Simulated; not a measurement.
# Y14P14, PBE: a self-consistent calculation at fixed positions

Program: an electronic-structure code (development build), plane waves with its own PAW datasets. The cell is a slab in vacuum. It was generated, and needn't be a real material.

## Input

Lengths are in Å, energies in eV and positions fractional. Keys for the starting density, mixing and convergence are left out.

```yaml
crystal:
  lattice:
    - [4.034957, 0.0, 0.0]
    - [2.202444, -3.321684, 0.0]
    - [0.0, 0.0, 55.408617]
  atoms:
    - { symbol: "Y", position: [0.543683, 0.612074, 0.015054] }
    - { symbol: "Y", position: [0.903105, 0.908508, 0.071165] }
    - { symbol: "Y", position: [0.303923, 0.253827, 0.134227] }
    - { symbol: "Y", position: [0.627913, 0.622771, 0.196603] }
    - { symbol: "Y", position: [0.993563, 0.958189, 0.247104] }
    - { symbol: "Y", position: [0.311594, 0.344946, 0.312521] }
    - { symbol: "Y", position: [0.567164, 0.690819, 0.368721] }
    - { symbol: "Y", position: [0.82236, 0.174835, 0.427047] }
    - { symbol: "Y", position: [0.196404, 0.484948, 0.486686] }
    - { symbol: "Y", position: [0.606182, 0.783629, 0.544367] }
    - { symbol: "Y", position: [0.910247, 0.131485, 0.609377] }
    - { symbol: "Y", position: [0.361268, 0.427403, 0.664348] }
    - { symbol: "Y", position: [0.516547, 0.882496, 0.728814] }
    - { symbol: "Y", position: [0.90502, 0.221452, 0.781588] }
    - { symbol: P, position: [0.295408, 0.257093, 0.045834] }
    - { symbol: P, position: [0.534451, 0.670768, 0.097608] }
    - { symbol: P, position: [0.870032, 0.001487, 0.161945] }
    - { symbol: P, position: [0.27353, 0.274329, 0.222324] }
    - { symbol: P, position: [0.640874, 0.678059, 0.287905] }
    - { symbol: P, position: [0.894273, 0.057846, 0.343064] }
    - { symbol: P, position: [0.271859, 0.462549, 0.397323] }
    - { symbol: P, position: [0.602075, 0.774925, 0.460167] }
    - { symbol: P, position: [0.903123, 0.124492, 0.51195] }
    - { symbol: P, position: [0.315302, 0.396931, 0.579807] }
    - { symbol: P, position: [0.574379, 0.789908, 0.636613] }
    - { symbol: P, position: [0.960008, 0.182784, 0.696172] }
    - { symbol: P, position: [0.314795, 0.488937, 0.755049] }
    - { symbol: P, position: [0.617291, 0.845129, 0.818943] }
kpoints:
  mp_grid: { grid: [5, 5, 1], shift: [0.0, 0.5, 0.0] }
magnetization:
  spin_polarized: false
scf:
  occupations: { method: cold, width: 0.1062 }
  lower_state_search: "off"
hamiltonian:
  pseudopotentials: { kind: paw }
  xc: pbe
basis:
  ecutwfc: 420
```

## Result

- Free energy: -64494.5149 eV per cell, -2303.3755 eV per atom (its zero depends on the PAW datasets)
- Energy extrapolated to zero smearing: -64494.5126 eV per cell
- Valence electrons: 224
- k-points at the start of the run: 13
- Spin: not polarised

Electrons near each atom are the smooth valence density's integral over a sphere (radii in Å: Y 1.40, P 1.39). The spheres may overlap, only waves up to 11 Å⁻¹ are summed, and the values aren't ionic charges.

| Atom | Electrons |
|---|---|
| Y 1 | 8.79 |
| Y 2 | 9.16 |
| Y 3 | 8.92 |
| Y 4 | 8.99 |
| Y 5 | 8.94 |
| Y 6 | 9.05 |
| Y 7 | 9.12 |
| Y 8 | 8.95 |
| Y 9 | 9.13 |
| Y 10 | 8.79 |
| Y 11 | 9.00 |
| Y 12 | 8.97 |
| Y 13 | 9.05 |
| Y 14 | 8.93 |
| P 15 | 4.78 |
| P 16 | 4.61 |
| P 17 | 4.65 |
| P 18 | 4.93 |
| P 19 | 4.58 |
| P 20 | 4.78 |
| P 21 | 4.79 |
| P 22 | 4.70 |
| P 23 | 4.72 |
| P 24 | 4.55 |
| P 25 | 4.81 |
| P 26 | 4.58 |
| P 27 | 4.90 |
| P 28 | 3.96 |

Long-wave Fourier components of the smooth valence density, as the integral over the cell of the density times exp(-iG·r), in electrons:

| h k l | d, Å | Re | Im |
|---|---|---|---|
| 0 0 1 | 55.409 | -36.8 | -24.2 |
| 0 0 2 | 27.704 | -15.5 | -32.5 |
| 0 0 3 | 18.470 | 5.62 | -29.6 |
| 0 0 4 | 13.852 | 12.4 | -12.5 |
| 0 0 5 | 11.082 | 8.62 | -3.99 |
| 0 0 6 | 9.235 | -0.14 | -3.51 |
| 0 0 7 | 7.915 | -13.8 | -11.1 |
| 0 0 8 | 6.926 | 4.37 | -5.53 |
| 0 0 9 | 6.157 | 4.23 | -2.08 |
| 0 0 10 | 5.541 | 1.59 | -7.88 |
| 0 0 11 | 5.037 | -3.99 | -2.62 |
| 0 0 12 | 4.617 | 0.61 | 5.66 |
| 0 0 13 | 4.262 | 7.28 | 0.62 |
| 0 0 14 | 3.958 | 7.04 | -6.69 |

This state isn't known to be the ground state.
